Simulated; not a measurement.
# PtC2, PBE: a self-consistent calculation at fixed positions

Program: an electronic-structure code (development build), plane waves with its own PAW datasets. The cell is a known structure type with other elements put in, at an estimated volume. It was generated, and needn't be a real material.

## Input

Lengths are in Å, energies in eV and positions fractional. Keys for the starting density, mixing and convergence are left out.

```yaml
crystal:
  lattice:
    - [0.0, 2.505347, 2.505347]
    - [2.505347, 0.0, 2.505347]
    - [2.505347, 2.505347, 0.0]
  atoms:
    - { symbol: Pt, position: [0.0, 0.0, 0.0] }
    - { symbol: C, position: [0.25, 0.25, 0.25] }
    - { symbol: C, position: [0.75, 0.75, 0.75] }
kpoints:
  mp_grid: { grid: [6, 6, 6], shift: [0.0, 0.0, 0.0] }
magnetization:
  spin_polarized: false
scf:
  occupations: { method: fermi_dirac }
  lower_state_search: "off"
hamiltonian:
  pseudopotentials: { kind: paw }
  xc: pbe
basis:
  ecutwfc: 420
```

## Result

- Free energy: -13018.9648 eV per cell, -4339.6549 eV per atom (its zero depends on the PAW datasets)
- Energy extrapolated to zero smearing: -13018.9351 eV per cell
- Valence electrons: 26
- k-points at the start of the run: 16
- Spin: not polarised

Electrons near each atom are the smooth valence density's integral over a sphere (radii in Å: Pt 1.40, C 1.06). The spheres may overlap, only waves up to 11 Å⁻¹ are summed, and the values aren't ionic charges.

| Atom | Electrons |
|---|---|
| Pt 1 | 17.53 |
| C 2 | 3.63 |
| C 3 | 3.63 |

Long-wave Fourier components of the smooth valence density, as its integral over the cell times exp(-iG·r), in electrons:

| h k l | d, Å | Re | Im |
|---|---|---|---|
| 0 0 1 | 2.893 | 10.4 | 0.00 |
| 0 1 0 | 2.893 | 10.4 | 0.00 |
| 1 0 0 | 2.893 | 10.4 | 0.00 |
| 1 1 1 | 2.893 | 10.4 | 0.00 |
| 0 1 1 | 2.505 | 5.29 | 0.00 |
| 1 0 1 | 2.505 | 5.29 | 0.00 |
| 1 1 0 | 2.505 | 5.29 | 0.00 |
| 0 1 -1 | 1.772 | 6.59 | 0.00 |
| 1 0 -1 | 1.772 | 6.59 | 0.00 |
| 1 1 2 | 1.772 | 6.59 | 0.00 |
| 1 -1 0 | 1.772 | 6.59 | 0.00 |
| 1 2 1 | 1.772 | 6.59 | 0.00 |
| 2 1 1 | 1.772 | 6.59 | 0.00 |
| 0 1 2 | 1.511 | 3.34 | 0.00 |

This state isn't known to be the ground state.
